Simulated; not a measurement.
# PbH, PBE0: a self-consistent calculation at fixed positions

Program: an electronic-structure code (development build), plane waves with its own PAW datasets. The cell is a known structure type with other elements put in, at an estimated volume. It was generated, and needn't be a real material.

## Input

Lengths are in Å, energies in eV and positions fractional. Keys for the starting density, mixing and convergence are left out.

```yaml
crystal:
  lattice:
    - [0.0, 2.619567, 2.619567]
    - [2.619567, 0.0, 2.619567]
    - [2.619567, 2.619567, 0.0]
  atoms:
    - { symbol: Pb, position: [0.0, 0.0, 0.0] }
    - { symbol: H, position: [0.5, 0.5, 0.5] }
kpoints:
  mp_grid: { grid: [4, 4, 4], shift: [0, 0, 0] }
magnetization:
  spin_polarized: false
scf:
  occupations: { method: fermi_dirac, width: 0.0152 }
hamiltonian:
  pseudopotentials: { kind: paw }
  xc: pbe0
basis:
  ecutwfc: 420
```

## Result

The hybrid ran on the mesh above. Its free energy and density were then corrected to a 6×6×6 mesh, by adding the change that a PBE run showed between the two meshes.

- Free energy: -11921.7651 eV per cell, -5960.8826 eV per atom (its zero depends on the PAW datasets)
- Valence electrons: 15
- k-points at the start of the run: 8
- Spin: not polarised

Electrons near each atom are the smooth valence density's integral over a sphere (radii in Å: Pb 1.40, H 0.66). The spheres may overlap, only waves up to 11 Å⁻¹ are summed, and the values aren't ionic charges.

| Atom | Electrons |
|---|---|
| Pb 1 | 11.88 |
| H 2 | 0.55 |

Long-wave Fourier components of the smooth valence density, as its integral over the cell times exp(-iG·r), in electrons:

| h k l | d, Å | Re | Im |
|---|---|---|---|
| 0 0 1 | 3.025 | 6.81 | 0.00 |
| 0 1 0 | 3.025 | 6.81 | 0.00 |
| 1 0 0 | 3.025 | 6.81 | 0.00 |
| 1 1 1 | 3.025 | 6.81 | 0.00 |
| 0 1 1 | 2.620 | 7.02 | 0.00 |
| 1 0 1 | 2.620 | 7.02 | 0.00 |
| 1 1 0 | 2.620 | 7.02 | 0.00 |
| 1 2 1 | 1.852 | 4.07 | 0.00 |
| 2 1 1 | 1.852 | 4.07 | 0.00 |
| 0 1 -1 | 1.852 | 4.07 | 0.00 |
| 1 0 -1 | 1.852 | 4.07 | 0.00 |
| 1 1 2 | 1.852 | 4.07 | 0.00 |
| 1 -1 0 | 1.852 | 4.07 | 0.00 |
| 0 1 2 | 1.580 | 2.38 | 0.00 |

A later search on this cell and these settings reached a state 23 meV per atom lower, so the state above isn't the ground state.
